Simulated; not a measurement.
# K4ZnAs2, r2SCAN: a self-consistent calculation at fixed positions

Program: an electronic-structure code (development build), plane waves with its own PAW datasets. The cell is a known structure type with other elements put in, then strained and with its atoms displaced. It was generated, and needn't be a real material.

## Input

Lengths are in Å, energies in eV and positions fractional. Keys for the starting density, mixing and convergence are left out.

```yaml
crystal:
  lattice:
    - [5.836739, 0.083938, 0.033587]
    - [-2.845677, 5.076019, 0.110901]
    - [-2.840595, 1.899085, 9.097571]
  atoms:
    - { symbol: K, position: [0.194897, 0.81589, 0.608909] }
    - { symbol: K, position: [0.80717, 0.149569, 0.41946] }
    - { symbol: K, position: [0.397563, 0.654782, 0.177045] }
    - { symbol: K, position: [0.587234, 0.411269, 0.838609] }
    - { symbol: Zn, position: [0.98947, 0.068057, 0.986683] }
    - { symbol: As, position: [0.043678, 0.901395, 0.265437] }
    - { symbol: As, position: [0.887778, 0.070348, 0.700002] }
kpoints:
  mp_grid: { grid: [4, 4, 2], shift: [0.0, 0.5, 0.5] }
magnetization:
  spin_polarized: false
scf:
  occupations: { method: fermi_dirac }
  lower_state_search: "off"
hamiltonian:
  pseudopotentials: { kind: paw }
  xc: r2scan
basis:
  ecutwfc: 500
```

## Result

- Free energy: -19227.0876 eV per cell, -2746.7268 eV per atom (its zero depends on the PAW datasets)
- Energy extrapolated to zero smearing: -19227.0871 eV per cell
- Valence electrons: 78
- k-points at the start of the run: 16
- Spin: not polarised

Electrons near each atom are the smooth valence density's integral over a sphere (radii in Å: K 1.40, Zn 1.40, As 1.40). The spheres may overlap, only waves up to 11 Å⁻¹ are summed, and the values aren't ionic charges.

| Atom | Electrons |
|---|---|
| K 1 | 7.85 |
| K 2 | 7.95 |
| K 3 | 7.82 |
| K 4 | 7.81 |
| Zn 5 | 11.02 |
| As 6 | 13.95 |
| As 7 | 14.01 |

Long-wave Fourier components of the smooth valence density, as its integral over the cell times exp(-iG·r), in electrons:

| h k l | d, Å | Re | Im |
|---|---|---|---|
| 0 0 1 | 9.063 | -0.08 | 1.11 |
| 1 0 0 | 5.073 | 26.3 | 5.07 |
| 0 1 0 | 4.978 | 28.9 | 0.46 |
| 1 -1 -1 | 4.938 | 19.9 | 1.29 |
| 0 1 1 | 4.866 | 8.80 | -2.89 |
| 1 0 -1 | 4.745 | 7.57 | -0.21 |
| 1 -1 0 | 4.675 | 16.3 | 8.15 |
| 0 0 2 | 4.531 | -15.1 | -3.61 |
| 1 0 1 | 4.165 | -13.4 | -3.74 |
| 1 -1 -2 | 4.062 | -15.6 | 1.10 |
| 0 1 -1 | 3.989 | -18.4 | -2.29 |
| 0 1 2 | 3.822 | 10.1 | -13.7 |
| 1 0 -2 | 3.668 | 8.74 | 2.68 |
| 1 -1 1 | 3.655 | 9.02 | 0.06 |

This state isn't known to be the ground state.
